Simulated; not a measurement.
# Cu2Al2S4, r2SCAN +U: a self-consistent calculation at fixed positions

Program: an electronic-structure code (development build), plane waves with its own PAW datasets. The cell is strained, with displaced atoms. It was generated, and needn't be a real material.

## Input

Lengths are in Å, energies in eV and positions fractional. Keys for the starting density, mixing and convergence are left out.

```yaml
crystal:
  lattice:
    - [-0.079239, 5.31207, 0.048652]
    - [5.370371, -0.079239, -0.036489]
    - [2.681291, 2.568782, -5.219092]
  atoms:
    - { symbol: Cu, position: [0.970245, 0.021365, 0.027112] }
    - { symbol: Cu, position: [0.759246, 0.217261, 0.533245] }
    - { symbol: Al, position: [0.526171, 0.477503, 0.034642] }
    - { symbol: Al, position: [0.230249, 0.744671, 0.539331] }
    - { symbol: S, position: [0.356763, 0.408977, 0.757531] }
    - { symbol: S, position: [0.641651, 0.167191, 0.238116] }
    - { symbol: S, position: [0.863054, 0.850346, 0.745326] }
    - { symbol: S, position: [0.183769, 0.607785, 0.257829] }
kpoints:
  mp_grid: { grid: [4, 4, 4], shift: [0.0, 0.5, 0.0] }
magnetization:
  spin_polarized: true
scf:
  occupations: { method: fermi_dirac }
hamiltonian:
  pseudopotentials: { kind: paw }
  xc: r2scan
  hubbard:
    projectors: all-electron-ortho-atomic
    sites: [{ species: Cu, l: d, u_eff: 3.66 }]
basis:
  ecutwfc: 500
```

## Result

- Free energy: -17971.7050 eV per cell, -2246.4631 eV per atom (its zero depends on the PAW datasets)
- Energy extrapolated to zero smearing: -17971.7050 eV per cell
- Valence electrons: 68
- k-points at the start of the run: 32
- Spin: collinear, with every site's spin moment under 0.01 μB

Electrons near each atom are the smooth valence density's integral over a sphere (radii in Å: Cu 1.40, Al 1.40, S 1.32). The spheres may overlap, only waves up to 11 Å⁻¹ are summed, and the values aren't ionic charges.

| Atom | Electrons |
|---|---|
| Cu 1 | 18.59 |
| Cu 2 | 18.72 |
| Al 3 | 3.04 |
| Al 4 | 2.62 |
| S 5 | 5.57 |
| S 6 | 5.77 |
| S 7 | 5.75 |
| S 8 | 5.53 |

Long-wave Fourier components of the smooth valence density, as the integral over the cell of the density times exp(-iG·r), in electrons:

| h k l | d, Å | Re | Im |
|---|---|---|---|
| 0 0 1 | 5.224 | 0.37 | 0.69 |
| 0 1 1 | 4.801 | 12.3 | 10.1 |
| 1 0 0 | 4.768 | 15.5 | 18.1 |
| 0 1 0 | 4.749 | 16.3 | -17.5 |
| 1 0 1 | 4.699 | 10.3 | -12.7 |
| 1 -1 0 | 3.832 | -0.02 | 10.9 |
| 1 1 1 | 3.721 | -0.23 | -3.62 |
| 1 -1 -1 | 3.123 | 28.7 | -4.67 |
| 1 -1 1 | 3.057 | 28.5 | 5.62 |
| 1 1 0 | 3.035 | 31.5 | 13.6 |
| 1 1 2 | 3.026 | 27.8 | -18.9 |
| 0 1 2 | 2.940 | 10.8 | -21.2 |
| 1 0 -1 | 2.937 | 15.2 | -9.54 |
| 0 1 -1 | 2.904 | 9.83 | 12.8 |

This state isn't known to be the ground state.
